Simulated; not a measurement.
# GdCuGa3, a composed functional: a self-consistent calculation at fixed positions

Program: an electronic-structure code (development build), plane waves with its own PAW datasets. The cell is strained, with displaced atoms. It was generated, and needn't be a real material.

## Input

Lengths are in Å, energies in eV and positions fractional. Keys for the starting density, mixing and convergence are left out.

```yaml
crystal:
  lattice:
    - [-0.001743, 4.176315, -0.002545]
    - [4.163211, -0.001743, 0.000486]
    - [2.080113, 2.090541, -5.339913]
  atoms:
    - { symbol: Gd, position: [0.144717, 0.160254, 0.676422], spin: 7.0 }
    - { symbol: Cu, position: [0.540179, 0.470498, 0.92526], spin: 1.0 }
    - { symbol: Ga, position: [0.772572, 0.308593, 0.312334], spin: 0.0 }
    - { symbol: Ga, position: [0.328898, 0.79364, 0.261816], spin: 0.0 }
    - { symbol: Ga, position: [0.790926, 0.747854, 0.543328], spin: 0.0 }
kpoints:
  mp_grid: { grid: [3, 3, 2], shift: [0, 0, 0] }
magnetization:
  spin_polarized: true
scf:
  occupations: { method: gaussian, width: 0.0431 }
hamiltonian:
  pseudopotentials: { kind: paw }
  xc: { preset: r2scan0, exx: 0.364 }
basis:
  ecutwfc: 500
```

## Result

The hybrid ran on the mesh above. Its free energy and density were then corrected to a 5×5×4 mesh, by adding the change that an r2SCAN run showed between the two meshes.

- Free energy: -27337.5235 eV per cell, -5467.5047 eV per atom (its zero depends on the PAW datasets)
- Valence electrons: 76
- k-points at the start of the run: 10
- Spin: collinear
- Total spin moment of the cell: about 7.2 μB

Electrons near each atom are the smooth valence density's integral over a sphere (radii in Å: Gd 1.40, Cu 1.40, Ga 1.40). The spheres may overlap, only waves up to 11 Å⁻¹ are summed, and the values aren't ionic charges. The spin moments are the program's own, from other spheres that don't overlap.

| Atom | Electrons | Spin moment, μB |
|---|---|---|
| Gd 1 | 15.73 | 7.08 |
| Cu 2 | 18.75 | 0.00 |
| Ga 3 | 12.24 | -0.01 |
| Ga 4 | 12.12 | -0.02 |
| Ga 5 | 12.80 | -0.01 |

Long-wave Fourier components of the smooth valence density, as its integral over the cell times exp(-iG·r), in electrons:

| h k l | d, Å | Re | Im |
|---|---|---|---|
| 0 0 1 | 5.339 | -7.20 | 2.20 |
| 1 0 1 | 3.891 | -15.4 | -0.77 |
| 1 0 0 | 3.888 | -8.79 | 5.29 |
| 0 1 0 | 3.879 | -10.3 | -2.94 |
| 0 1 1 | 3.878 | -6.77 | -5.55 |
| 1 -1 0 | 2.950 | 14.4 | -7.65 |
| 1 1 1 | 2.947 | 17.5 | -9.25 |
| 1 0 2 | 2.711 | -15.6 | -1.42 |
| 1 0 -1 | 2.707 | -19.9 | -6.78 |
| 0 1 -1 | 2.706 | -20.1 | -3.27 |
| 0 1 2 | 2.705 | -6.61 | -8.80 |
| 0 0 2 | 2.669 | -4.46 | 6.65 |
| 1 -1 1 | 2.583 | 5.50 | 28.5 |
| 1 1 2 | 2.581 | -9.40 | 38.4 |

This state isn't known to be the ground state.
